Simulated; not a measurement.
# H2Pd2, PBE: a self-consistent calculation at fixed positions

Program: an electronic-structure code (development build), plane waves with its own PAW datasets. The cell is strained, with displaced atoms. It was generated, and needn't be a real material.

## Input

Lengths are in Å, energies in eV and positions fractional. Keys for the starting density, mixing and convergence are left out.

```yaml
crystal:
  lattice:
    - [-2.081177, 0.016143, 2.077044]
    - [2.077159, -0.030316, 2.073026]
    - [-0.046459, 4.267624, -0.014174]
  atoms:
    - { symbol: H, position: [0.996185, 0.992894, 0.020149] }
    - { symbol: H, position: [0.537407, 0.524379, 0.517206] }
    - { symbol: Pd, position: [0.042384, 0.99034, 0.477302] }
    - { symbol: Pd, position: [0.444894, 0.617853, 0.018173] }
kpoints:
  mp_grid: { grid: [6, 6, 4], shift: [0.0, 0.0, 0.0] }
magnetization:
  spin_polarized: false
scf:
  occupations: { method: fermi_dirac, width: 0.0131 }
  lower_state_search: "off"
hamiltonian:
  pseudopotentials: { kind: paw }
  xc: pbe
basis:
  ecutwfc: 420
```

## Result

- Free energy: -13977.2147 eV per cell, -3494.3037 eV per atom (its zero depends on the PAW datasets)
- Energy extrapolated to zero smearing: -13977.2145 eV per cell
- Valence electrons: 38
- k-points at the start of the run: 76
- Spin: not polarised

Electrons near each atom are the smooth valence density's integral over a sphere (radii in Å: H 0.66, Pd 1.40). The spheres may overlap, only waves up to 11 Å⁻¹ are summed, and the values aren't ionic charges.

| Atom | Electrons |
|---|---|
| H 1 | 0.64 |
| H 2 | 0.58 |
| Pd 3 | 17.36 |
| Pd 4 | 17.42 |

Long-wave Fourier components of the smooth valence density, as the integral over the cell of the density times exp(-iG·r), in electrons:

| h k l | d, Å | Re | Im |
|---|---|---|---|
| 0 0 1 | 4.267 | 0.05 | -3.70 |
| 1 0 0 | 2.940 | 0.30 | -6.78 |
| 0 1 0 | 2.934 | 3.01 | 8.58 |
| 0 1 -1 | 2.441 | -16.3 | 6.50 |
| 1 0 1 | 2.433 | -17.8 | -1.27 |
| 1 0 -1 | 2.409 | -16.2 | -0.44 |
| 0 1 1 | 2.395 | -14.4 | 5.03 |
| 0 0 2 | 2.133 | 16.5 | 0.26 |
| 1 -1 0 | 2.079 | 11.9 | 4.37 |
| 1 1 0 | 2.075 | 15.6 | -4.71 |
| 1 -1 1 | 1.885 | -2.82 | 6.80 |
| 1 1 -1 | 1.871 | 0.16 | 0.62 |
| 1 1 1 | 1.861 | -0.78 | -2.68 |
| 1 -1 -1 | 1.853 | -3.47 | 9.11 |

This state isn't known to be the ground state.
